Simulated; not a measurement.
# YRh3Si, PBE: a self-consistent calculation at fixed positions

Program: an electronic-structure code (development build), plane waves with its own PAW datasets. The cell is a known structure type with other elements put in, then strained and with its atoms displaced. It was generated, and needn't be a real material.

## Input

Lengths are in Å, energies in eV and positions fractional. Keys for the starting density, mixing and convergence are left out.

```yaml
crystal:
  lattice:
    - [4.236336, -0.044781, -0.046483]
    - [-0.044781, 4.294748, 0.019836]
    - [-0.046483, 0.019836, 4.159448]
  atoms:
    - { symbol: "Y", position: [0.974159, 0.002924, 0.031448] }
    - { symbol: Rh, position: [0.998456, 0.48515, 0.51348] }
    - { symbol: Rh, position: [0.526375, 0.975978, 0.483647] }
    - { symbol: Rh, position: [0.527651, 0.492532, 0.974317] }
    - { symbol: Si, position: [0.464645, 0.494172, 0.478869] }
kpoints:
  mp_grid: { grid: [4, 4, 4], shift: [0.0, 0.5, 0.0] }
magnetization:
  spin_polarized: false
scf:
  occupations: { method: fermi_dirac }
  lower_state_search: "off"
hamiltonian:
  pseudopotentials: { kind: paw }
  xc: pbe
basis:
  ecutwfc: 420
```

## Result

- Free energy: -23694.7180 eV per cell, -4738.9436 eV per atom (its zero depends on the PAW datasets)
- Energy extrapolated to zero smearing: -23694.7111 eV per cell
- Valence electrons: 66
- k-points at the start of the run: 32
- Spin: not polarised

Electrons near each atom are the smooth valence density's integral over a sphere (radii in Å: Y 1.40, Rh 1.40, Si 1.40). The spheres may overlap, only waves up to 11 Å⁻¹ are summed, and the values aren't ionic charges.

| Atom | Electrons |
|---|---|
| Y 1 | 9.00 |
| Rh 2 | 16.80 |
| Rh 3 | 16.73 |
| Rh 4 | 16.82 |
| Si 5 | 6.25 |

Long-wave Fourier components of the smooth valence density, as its integral over the cell times exp(-iG·r), in electrons:

| h k l | d, Å | Re | Im |
|---|---|---|---|
| 0 1 0 | 4.294 | -8.39 | -0.06 |
| 1 0 0 | 4.235 | -7.90 | 5.34 |
| 0 0 1 | 4.159 | -8.35 | 0.20 |
| 1 -1 0 | 3.047 | -4.21 | 3.20 |
| 0 1 1 | 3.001 | -3.97 | -5.82 |
| 1 0 -1 | 3.000 | -4.51 | 1.69 |
| 1 1 0 | 2.984 | -4.55 | -1.23 |
| 0 1 -1 | 2.974 | -4.60 | 3.40 |
| 1 0 1 | 2.935 | -4.49 | 0.49 |
| 1 -1 -1 | 2.484 | 28.5 | -5.56 |
| 1 1 -1 | 2.435 | 28.8 | -0.64 |
| 1 -1 1 | 2.432 | 29.2 | -4.08 |
| 1 1 1 | 2.414 | 29.3 | 0.84 |
| 0 2 0 | 2.147 | 25.2 | 4.18 |

This state isn't known to be the ground state.
